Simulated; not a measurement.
# VRh3, PBE with spin-orbit coupling: a self-consistent calculation at fixed positions

Program: an electronic-structure code (development build), plane waves with its own PAW datasets. The cell matches entry 1523066 of the Crystallography Open Database, at 0.977 times its volume per atom.

## Input

Lengths are in Å, energies in eV and positions fractional. Keys for the starting density, mixing and convergence are left out.

```yaml
crystal:
  lattice:
    - [3.754275, 0.0, 0.0]
    - [0.0, 3.754275, 0.0]
    - [0.0, 0.0, 3.754275]
  atoms:
    - { symbol: V, position: [0.0, 0.0, 0.0], spin: 2, spin_axis: [0.0, 0.0, 1.0] }
    - { symbol: Rh, position: [0.0, 0.5, 0.5], spin: -1, spin_axis: [0.0, 0.0, 1.0] }
    - { symbol: Rh, position: [0.5, 0.0, 0.5], spin: 1, spin_axis: [0.0, 0.0, 1.0] }
    - { symbol: Rh, position: [0.5, 0.5, 0.0], spin: -1, spin_axis: [0.0, 0.0, 1.0] }
kpoints:
  mp_grid: { grid: [5, 5, 5], shift: [0.5, 0.5, 0.5] }
magnetization:
  noncollinear: true
  spin_orbit: true
scf:
  occupations: { method: cold, width: 0.0417 }
hamiltonian:
  pseudopotentials: { kind: paw_fr }
  xc: pbe
basis:
  ecutwfc: 420
```

## Result

- Free energy: -22128.0854 eV per cell, -5532.0213 eV per atom (its zero depends on the PAW datasets)
- Energy extrapolated to zero smearing: -22128.0848 eV per cell
- Valence electrons: 64
- k-points at the start of the run: 27
- Spin: spinor wavefunctions, with every site's spin moment under 0.01 μB

Electrons near each atom are the smooth valence density's integral over a sphere (radii in Å: V 1.40, Rh 1.40). The spheres may overlap, only waves up to 11 Å⁻¹ are summed, and the values aren't ionic charges.

| Atom | Electrons |
|---|---|
| V 1 | 12.46 |
| Rh 2 | 16.59 |
| Rh 3 | 16.59 |
| Rh 4 | 16.59 |

Long-wave Fourier components of the smooth valence density, as its integral over the cell times exp(-iG·r), in electrons:

| h k l | d, Å | Re | Im |
|---|---|---|---|
| 0 0 1 | 3.754 | -2.94 | 0.00 |
| 0 1 0 | 3.754 | -2.94 | 0.00 |
| 1 0 0 | 3.754 | -2.94 | 0.00 |
| 0 1 1 | 2.655 | -2.01 | 0.00 |
| 0 1 -1 | 2.655 | -2.01 | 0.00 |
| 1 0 1 | 2.655 | -2.01 | 0.00 |
| 1 0 -1 | 2.655 | -2.01 | 0.00 |
| 1 1 0 | 2.655 | -2.01 | 0.00 |
| 1 -1 0 | 2.655 | -2.01 | 0.00 |
| 1 1 1 | 2.167 | 28.5 | 0.00 |
| 1 1 -1 | 2.167 | 28.5 | 0.00 |
| 1 -1 1 | 2.167 | 28.5 | 0.00 |
| 1 -1 -1 | 2.167 | 28.5 | 0.00 |
| 0 0 2 | 1.877 | 23.2 | 0.00 |

This state isn't known to be the ground state.
